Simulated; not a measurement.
# SnI4, r2SCAN: a self-consistent calculation at fixed positions

Program: an electronic-structure code (development build), plane waves with its own PAW datasets. The cell is strained, with displaced atoms. It was generated, and needn't be a real material.

## Input

Lengths are in Å, energies in eV and positions fractional. Keys for the starting density, mixing and convergence are left out.

```yaml
crystal:
  lattice:
    - [6.118817, -0.086644, -0.0764]
    - [-0.086644, 6.115067, 0.093039]
    - [-0.0764, 0.093039, 6.005197]
  atoms:
    - { symbol: Sn, position: [0.997831, 0.003196, 0.000679] }
    - { symbol: I, position: [0.251466, 0.241717, 0.256169] }
    - { symbol: I, position: [0.744679, 0.750098, 0.252908] }
    - { symbol: I, position: [0.24519, 0.749388, 0.752795] }
    - { symbol: I, position: [0.742092, 0.253748, 0.754442] }
kpoints:
  mp_grid: { grid: [3, 3, 3], shift: [0.0, 0.0, 0.5] }
magnetization:
  spin_polarized: false
scf:
  occupations: { method: fermi_dirac, width: 0.0878 }
  lower_state_search: "off"
hamiltonian:
  pseudopotentials: { kind: paw }
  xc: r2scan
basis:
  ecutwfc: 500
```

## Result

- Free energy: -36152.6250 eV per cell, -7230.5250 eV per atom (its zero depends on the PAW datasets)
- Energy extrapolated to zero smearing: -36152.6250 eV per cell
- Valence electrons: 82
- k-points at the start of the run: 14
- Spin: not polarised

Electrons near each atom are the smooth valence density's integral over a sphere (radii in Å: Sn 1.40, I 1.40). The spheres may overlap, only waves up to 11 Å⁻¹ are summed, and the values aren't ionic charges.

| Atom | Electrons |
|---|---|
| Sn 1 | 12.27 |
| I 2 | 15.11 |
| I 3 | 15.10 |
| I 4 | 15.07 |
| I 5 | 15.10 |

Long-wave Fourier components of the smooth valence density, as the integral over the cell of the density times exp(-iG·r), in electrons:

| h k l | d, Å | Re | Im |
|---|---|---|---|
| 1 0 0 | 6.116 | 10.9 | 0.15 |
| 0 1 0 | 6.111 | 12.2 | -0.19 |
| 0 0 1 | 6.002 | 11.6 | -0.06 |
| 1 -1 0 | 4.384 | 10.1 | -1.30 |
| 0 1 1 | 4.348 | 10.0 | -1.15 |
| 1 0 -1 | 4.337 | 10.0 | 0.27 |
| 1 1 0 | 4.264 | 9.96 | -0.27 |
| 1 0 1 | 4.232 | 9.92 | 0.78 |
| 0 1 -1 | 4.219 | 9.84 | 0.98 |
| 1 -1 -1 | 3.608 | 7.26 | 46.8 |
| 1 1 1 | 3.482 | 8.70 | 45.3 |
| 1 -1 1 | 3.476 | 8.74 | -45.1 |
| 1 1 -1 | 3.470 | 11.7 | -45.2 |
| 2 0 0 | 3.058 | -32.7 | -1.91 |

This state isn't known to be the ground state.
